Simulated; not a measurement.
# Li6Sm2Rb4, PBE +U: a self-consistent calculation at fixed positions

Program: an electronic-structure code (development build), plane waves with its own PAW datasets. The cell is a known structure type with other elements put in, at an estimated volume. It was generated, and needn't be a real material.

## Input

Lengths are in Å, energies in eV and positions fractional. Keys for the starting density, mixing and convergence are left out.

```yaml
crystal:
  lattice:
    - [0.0, 8.60995392, 0.0]
    - [-2.48548078, 4.30497696, 7.91794938]
    - [2.48548078, 4.30497696, 7.91794938]
  atoms:
    - { symbol: Li, position: [0.01285, 0.32055, 0.32045] }
    - { symbol: Li, position: [0.51285, 0.82055, 0.82045] }
    - { symbol: Li, position: [0.48715, 0.17945, 0.17955] }
    - { symbol: Li, position: [0.98715, 0.67945, 0.67955] }
    - { symbol: Li, position: [0.25, 0.75, 0.75] }
    - { symbol: Li, position: [0.75, 0.25, 0.25] }
    - { symbol: Sm, position: [0.0, 0.0, 0.0], spin: 5.0 }
    - { symbol: Sm, position: [0.5, 0.5, 0.5], spin: -5.0 }
    - { symbol: Rb, position: [0.20804, 0.12536, 0.12526] }
    - { symbol: Rb, position: [0.70804, 0.62536, 0.62526] }
    - { symbol: Rb, position: [0.29196, 0.37464, 0.37474] }
    - { symbol: Rb, position: [0.79196, 0.87464, 0.87474] }
kpoints:
  mp_grid: { grid: [3, 4, 4], shift: [0.5, 0.5, 0.5] }
magnetization:
  spin_polarized: true
scf:
  occupations: { method: fermi_dirac }
hamiltonian:
  pseudopotentials: { kind: paw }
  xc: pbe
  hubbard:
    projectors: all-electron-ortho-atomic
    sites: [{ species: Sm, l: f, u_eff: 7.22 }]
basis:
  ecutwfc: 420
```

## Result

- Free energy: -30778.3999 eV per cell, -2564.8667 eV per atom (its zero depends on the PAW datasets)
- Energy extrapolated to zero smearing: -30778.2465 eV per cell
- Valence electrons: 86
- k-points at the start of the run: 24
- Spin: collinear
- Total spin moment of the cell: about 0.0 μB

Electrons near each atom are the smooth valence density's integral over a sphere (radii in Å: Li 1.40, Sm 1.40, Rb 1.40). The spheres may overlap, only waves up to 11 Å⁻¹ are summed, and the values aren't ionic charges. The spin moments are the program's own, from other spheres that don't overlap.

| Atom | Electrons | Spin moment, μB |
|---|---|---|
| Li 1 | 2.54 | 0.01 |
| Li 2 | 2.54 | -0.01 |
| Li 3 | 2.54 | -0.01 |
| Li 4 | 2.54 | 0.01 |
| Li 5 | 2.57 | 0.00 |
| Li 6 | 2.57 | 0.00 |
| Sm 7 | 13.83 | 6.17 |
| Sm 8 | 13.83 | -6.17 |
| Rb 9 | 7.54 | -0.01 |
| Rb 10 | 7.54 | 0.01 |
| Rb 11 | 7.54 | 0.01 |
| Rb 12 | 7.54 | -0.01 |

Long-wave Fourier components of the smooth valence density, as its integral over the cell times exp(-iG·r), in electrons:

| h k l | d, Å | Re | Im |
|---|---|---|---|
| 0 1 1 | 7.918 | 16.3 | 0.00 |
| 1 0 1 | 4.305 | 11.2 | 0.00 |
| 1 1 0 | 4.305 | 11.2 | 0.00 |
| 2 1 1 | 4.305 | 11.2 | 0.00 |
| 0 2 2 | 3.959 | 2.54 | 0.00 |
| 1 0 -1 | 3.782 | 32.1 | 0.00 |
| 1 1 2 | 3.782 | 6.91 | 0.00 |
| 1 -1 0 | 3.782 | 32.1 | 0.00 |
| 1 2 1 | 3.782 | 6.92 | 0.00 |
| 2 0 0 | 3.782 | 6.88 | 0.00 |
| 2 2 2 | 3.782 | 32.1 | 0.00 |
| 1 2 3 | 2.914 | 23.7 | 0.00 |
| 1 -1 -2 | 2.914 | 35.1 | 0.00 |
| 1 3 2 | 2.914 | 23.7 | 0.00 |

This state isn't known to be the ground state. An open f shell has many self-consistent states, and a run often ends in a higher one.
